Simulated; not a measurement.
# Rb4Br2S, PBE: a self-consistent calculation at fixed positions

Program: an electronic-structure code (development build), plane waves with its own PAW datasets. The cell is a crystal's, with a point defect. It was generated, and needn't be a real material.

## Input

Lengths are in Å, energies in eV and positions fractional. Keys for the starting density, mixing and convergence are left out.

```yaml
crystal:
  lattice:
    - [-0.058145, 5.462475, 0.027388]
    - [5.444394, -0.058145, 0.000955]
    - [2.691611, 2.658773, -8.70445]
  atoms:
    - { symbol: Rb, position: [0.333404, 0.321221, 0.302217] }
    - { symbol: Br, position: [0.65971, 0.626006, 0.71832] }
    - { symbol: S, position: [0.044559, 0.048419, 0.98104] }
    - { symbol: Rb, position: [0.109666, 0.139853, 0.689332] }
    - { symbol: Rb, position: [0.868997, 0.783089, 0.312775] }
    - { symbol: Rb, position: [0.504061, 0.947529, 0.003424] }
    - { symbol: Br, position: [0.00517, 0.519977, 0.012618] }
kpoints:
  mp_grid: { grid: [4, 4, 2], shift: [0.0, 0.0, 0.0] }
magnetization:
  spin_polarized: false
scf:
  occupations: { method: fermi_dirac }
  lower_state_search: "off"
hamiltonian:
  pseudopotentials: { kind: paw }
  xc: pbe
basis:
  ecutwfc: 420
```

## Result

- Free energy: -19541.3726 eV per cell, -2791.6247 eV per atom (its zero depends on the PAW datasets)
- Energy extrapolated to zero smearing: -19541.3278 eV per cell
- Valence electrons: 56
- k-points at the start of the run: 20
- Spin: not polarised

Electrons near each atom are the smooth valence density's integral over a sphere (radii in Å: Rb 1.40, Br 1.40, S 1.32). The spheres may overlap, only waves up to 11 Å⁻¹ are summed, and the values aren't ionic charges.

| Atom | Electrons |
|---|---|
| Rb 1 | 7.46 |
| Br 2 | 6.05 |
| S 3 | 5.41 |
| Rb 4 | 7.54 |
| Rb 5 | 7.50 |
| Rb 6 | 7.58 |
| Br 7 | 6.02 |

Long-wave Fourier components of the smooth valence density, as its integral over the cell times exp(-iG·r), in electrons:

| h k l | d, Å | Re | Im |
|---|---|---|---|
| 0 0 1 | 8.718 | 10.1 | -1.09 |
| 1 0 0 | 5.227 | 6.71 | -1.81 |
| 0 1 0 | 5.197 | 4.60 | 0.86 |
| 1 0 1 | 5.197 | -0.08 | 0.46 |
| 0 1 1 | 5.195 | 6.85 | 4.26 |
| 0 0 2 | 4.359 | -2.82 | 1.77 |
| 1 0 -1 | 4.000 | 1.76 | -1.49 |
| 0 1 -1 | 3.974 | 2.94 | -0.54 |
| 0 1 2 | 3.972 | 4.01 | 1.01 |
| 1 0 2 | 3.960 | 0.18 | -1.66 |
| 1 -1 0 | 3.897 | 14.2 | -1.46 |
| 1 1 1 | 3.815 | 13.7 | 2.30 |
| 1 -1 -1 | 3.567 | -8.03 | 1.96 |
| 1 -1 1 | 3.549 | -13.6 | 2.84 |

This state isn't known to be the ground state.
